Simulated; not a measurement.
# Nd2P4Ni4, PBE: a self-consistent calculation at fixed positions

Program: an electronic-structure code (development build), plane waves with its own PAW datasets. The cell is strained, with displaced atoms. It was generated, and needn't be a real material.

## Input

Lengths are in Å, energies in eV and positions fractional. Keys for the starting density, mixing and convergence are left out.

```yaml
crystal:
  lattice:
    - [-1.955718, 1.96437, 4.736491]
    - [3.947147, 0.002759, 0.01373]
    - [1.961237, 5.917065, -4.744172]
  atoms:
    - { symbol: Nd, position: [0.987967, 0.050213, 0.997268] }
    - { symbol: Nd, position: [0.500896, 0.009801, 0.493464] }
    - { symbol: P, position: [0.054874, 0.358047, 0.341878] }
    - { symbol: P, position: [0.550821, 0.314947, 0.822609] }
    - { symbol: P, position: [0.428565, 0.60268, 0.181863] }
    - { symbol: P, position: [0.959289, 0.726937, 0.680836] }
    - { symbol: Ni, position: [0.130794, 0.303622, 0.604956] }
    - { symbol: Ni, position: [0.662043, 0.301778, 0.166282] }
    - { symbol: Ni, position: [0.370849, 0.761574, 0.855278] }
    - { symbol: Ni, position: [0.922649, 0.735826, 0.384296] }
kpoints:
  mp_grid: { grid: [4, 5, 3], shift: [0.0, 0.5, 0.5] }
magnetization:
  spin_polarized: false
scf:
  occupations: { method: fermi_dirac }
  lower_state_search: "off"
hamiltonian:
  pseudopotentials: { kind: paw }
  xc: pbe
basis:
  ecutwfc: 420
```

## Result

- Free energy: -41048.5325 eV per cell, -4104.8532 eV per atom (its zero depends on the PAW datasets)
- Energy extrapolated to zero smearing: -41047.9713 eV per cell
- Valence electrons: 120
- k-points at the start of the run: 31
- Spin: not polarised

Electrons near each atom are the smooth valence density's integral over a sphere (radii in Å: Nd 1.40, P 1.39, Ni 1.38). The spheres may overlap, only waves up to 11 Å⁻¹ are summed, and the values aren't ionic charges.

| Atom | Electrons |
|---|---|
| Nd 1 | 11.63 |
| Nd 2 | 11.66 |
| P 3 | 5.94 |
| P 4 | 5.00 |
| P 5 | 4.90 |
| P 6 | 5.05 |
| Ni 7 | 18.56 |
| Ni 8 | 18.26 |
| Ni 9 | 18.27 |
| Ni 10 | 18.42 |

Long-wave Fourier components of the smooth valence density, as its integral over the cell times exp(-iG·r), in electrons:

| h k l | d, Å | Re | Im |
|---|---|---|---|
| 0 0 1 | 7.284 | -7.66 | -2.23 |
| 1 0 0 | 4.929 | 5.82 | -2.11 |
| 1 0 -1 | 4.745 | -44.8 | 7.59 |
| 0 1 0 | 3.654 | 1.06 | -1.81 |
| 0 0 2 | 3.642 | 4.86 | 3.31 |
| 1 0 1 | 3.637 | 11.6 | 0.57 |
| 1 -1 -1 | 3.635 | 20.9 | 2.93 |
| 0 1 1 | 3.475 | -3.29 | 4.16 |
| 1 -1 0 | 3.463 | -8.00 | -0.38 |
| 1 0 -2 | 3.423 | 6.86 | -4.51 |
| 0 1 -1 | 3.090 | 7.86 | -4.06 |
| 1 -1 -2 | 3.076 | 1.75 | 12.8 |
| 0 1 2 | 2.791 | -30.8 | 7.01 |
| 1 -1 1 | 2.787 | -32.8 | 2.22 |

This state isn't known to be the ground state.
